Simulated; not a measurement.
# Co2F4, a composed functional: a self-consistent calculation at fixed positions

Program: an electronic-structure code (development build), plane waves with its own PAW datasets. The cell is a known structure type with other elements put in, at an estimated volume. It was generated, and needn't be a real material.

## Input

Lengths are in Å, energies in eV and positions fractional. Keys for the starting density, mixing and convergence are left out.

```yaml
crystal:
  lattice:
    - [2.935966, 0.0, 0.0]
    - [0.0, 4.00916, 0.0]
    - [0.0, 0.0, 4.763193]
  atoms:
    - { symbol: Co, position: [0.0, 0.0, 0.0] }
    - { symbol: Co, position: [0.5, 0.5, 0.5] }
    - { symbol: F, position: [0.0, 0.22, 0.36] }
    - { symbol: F, position: [0.5, 0.28, 0.86] }
    - { symbol: F, position: [0.0, 0.78, 0.64] }
    - { symbol: F, position: [0.5, 0.72, 0.14] }
kpoints:
  mp_grid: { grid: [4, 3, 3], shift: [0, 0, 0] }
magnetization:
  spin_polarized: false
scf:
  occupations: { method: fermi_dirac, width: 0.0938 }
hamiltonian:
  pseudopotentials: { kind: paw }
  xc: { exchange: pbesol, correlation: pbesol, exx: { coeff: 0.079 } }
basis:
  ecutwfc: 420
```

## Result

The hybrid ran on the mesh above. Its free energy and density were then corrected to a 6×5×4 mesh, by adding the change that a PBEsol run showed between the two meshes.

- Free energy: -13391.7181 eV per cell, -2231.9530 eV per atom (its zero depends on the PAW datasets)
- Valence electrons: 62
- k-points at the start of the run: 12
- Spin: not polarised

Electrons near each atom are the smooth valence density's integral over a sphere (radii in Å: Co 1.39, F 0.96). The spheres may overlap, only waves up to 11 Å⁻¹ are summed, and the values aren't ionic charges.

| Atom | Electrons |
|---|---|
| Co 1 | 17.19 |
| Co 2 | 17.19 |
| F 3 | 6.75 |
| F 4 | 6.75 |
| F 5 | 6.75 |
| F 6 | 6.75 |

Long-wave Fourier components of the smooth valence density, as the integral over the cell of the density times exp(-iG·r), in electrons:

| h k l | d, Å | Re | Im |
|---|---|---|---|
| 0 1 1 | 3.067 | 22.6 | 0.00 |
| 0 1 -1 | 3.067 | 22.6 | 0.00 |
| 1 0 1 | 2.499 | 10.3 | 0.00 |
| 1 0 -1 | 2.499 | 10.3 | 0.00 |
| 0 0 2 | 2.382 | 18.5 | 0.00 |
| 1 1 0 | 2.369 | 25.4 | 0.00 |
| 1 -1 0 | 2.369 | 25.4 | 0.00 |
| 1 1 1 | 2.121 | -12.8 | 0.00 |
| 1 1 -1 | 2.121 | 12.8 | 0.00 |
| 1 -1 1 | 2.121 | 12.8 | 0.00 |
| 1 -1 -1 | 2.121 | -12.8 | 0.00 |
| 0 1 2 | 2.048 | 15.6 | 0.00 |
| 0 1 -2 | 2.048 | -15.6 | 0.00 |
| 0 2 0 | 2.005 | 4.59 | 0.00 |

This state isn't known to be the ground state. Spin polarisation was switched off, and a magnetic state may lie much lower.
